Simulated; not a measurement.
# SeS3Rb4Mn2, a composed functional: a self-consistent calculation at fixed positions

Program: an electronic-structure code (development build), plane waves with its own PAW datasets. The cell is a crystal's, with a point defect. It was generated, and needn't be a real material.

## Input

Lengths are in Å, energies in eV and positions fractional. Keys for the starting density, mixing and convergence are left out.

```yaml
crystal:
  lattice:
    - [0.209135, 0.39079, 6.567576]
    - [7.147376, -0.087196, 0.23651]
    - [3.388649, 6.376919, -2.757671]
  atoms:
    - { symbol: Se, position: [0.906341, 0.267637, 0.815663] }
    - { symbol: S, position: [0.091693, 0.686907, 0.193777] }
    - { symbol: S, position: [0.591175, 0.081807, 0.180326] }
    - { symbol: S, position: [0.399566, 0.896808, 0.80278] }
    - { symbol: Rb, position: [0.165982, 0.173781, 0.311903] }
    - { symbol: Rb, position: [0.817577, 0.76652, 0.699871] }
    - { symbol: Rb, position: [0.369465, 0.479483, 0.717767] }
    - { symbol: Rb, position: [0.648444, 0.494209, 0.309338] }
    - { symbol: Mn, position: [0.230092, 0.016458, 0.003095] }
    - { symbol: Mn, position: [0.777253, 0.99957, 0.013552] }
kpoints:
  mp_grid: { grid: [3, 3, 3], shift: [0.0, 0.0, 0.5] }
magnetization:
  spin_polarized: false
scf:
  occupations: { method: fermi_dirac }
  lower_state_search: "off"
hamiltonian:
  pseudopotentials: { kind: paw }
  xc: { exchange: r2scan, correlation: pbe }
total_charge: 2
basis:
  ecutwfc: 500
```

## Result

- Free energy: -29129.1909 eV per cell, -2912.9191 eV per atom (its zero depends on the PAW datasets)
- Energy extrapolated to zero smearing: -29129.0784 eV per cell
- Valence electrons: 98
- k-points at the start of the run: 14
- Spin: not polarised

Electrons near each atom are the smooth valence density's integral over a sphere (radii in Å: Se 1.40, S 1.32, Rb 1.40, Mn 1.40). The spheres may overlap, only waves up to 11 Å⁻¹ are summed, and the values aren't ionic charges.

| Atom | Electrons |
|---|---|
| Se 1 | 15.17 |
| S 2 | 5.15 |
| S 3 | 5.28 |
| S 4 | 5.13 |
| Rb 5 | 7.46 |
| Rb 6 | 7.45 |
| Rb 7 | 7.45 |
| Rb 8 | 7.44 |
| Mn 9 | 14.08 |
| Mn 10 | 14.25 |

Long-wave Fourier components of the smooth valence density, as its integral over the cell times exp(-iG·r), in electrons:

| h k l | d, Å | Re | Im |
|---|---|---|---|
| 0 0 1 | 6.578 | 29.6 | 7.94 |
| 0 1 0 | 6.352 | 21.7 | -10.9 |
| 0 1 1 | 6.193 | 31.6 | -8.83 |
| 1 0 0 | 6.148 | 9.34 | 5.74 |
| 1 0 -1 | 5.577 | 12.4 | -3.78 |
| 1 1 0 | 4.982 | 4.90 | -10.2 |
| 1 -1 -1 | 4.659 | 7.87 | 8.82 |
| 1 1 1 | 4.117 | 10.4 | 1.64 |
| 1 -1 0 | 4.010 | 3.91 | 5.45 |
| 1 0 1 | 3.864 | 1.90 | 6.95 |
| 1 1 -1 | 3.841 | -1.25 | -4.83 |
| 0 1 -1 | 3.787 | 24.3 | -1.49 |
| 0 1 2 | 3.686 | 41.2 | 0.63 |
| 1 -1 -2 | 3.624 | 7.06 | -1.09 |

This state isn't known to be the ground state.
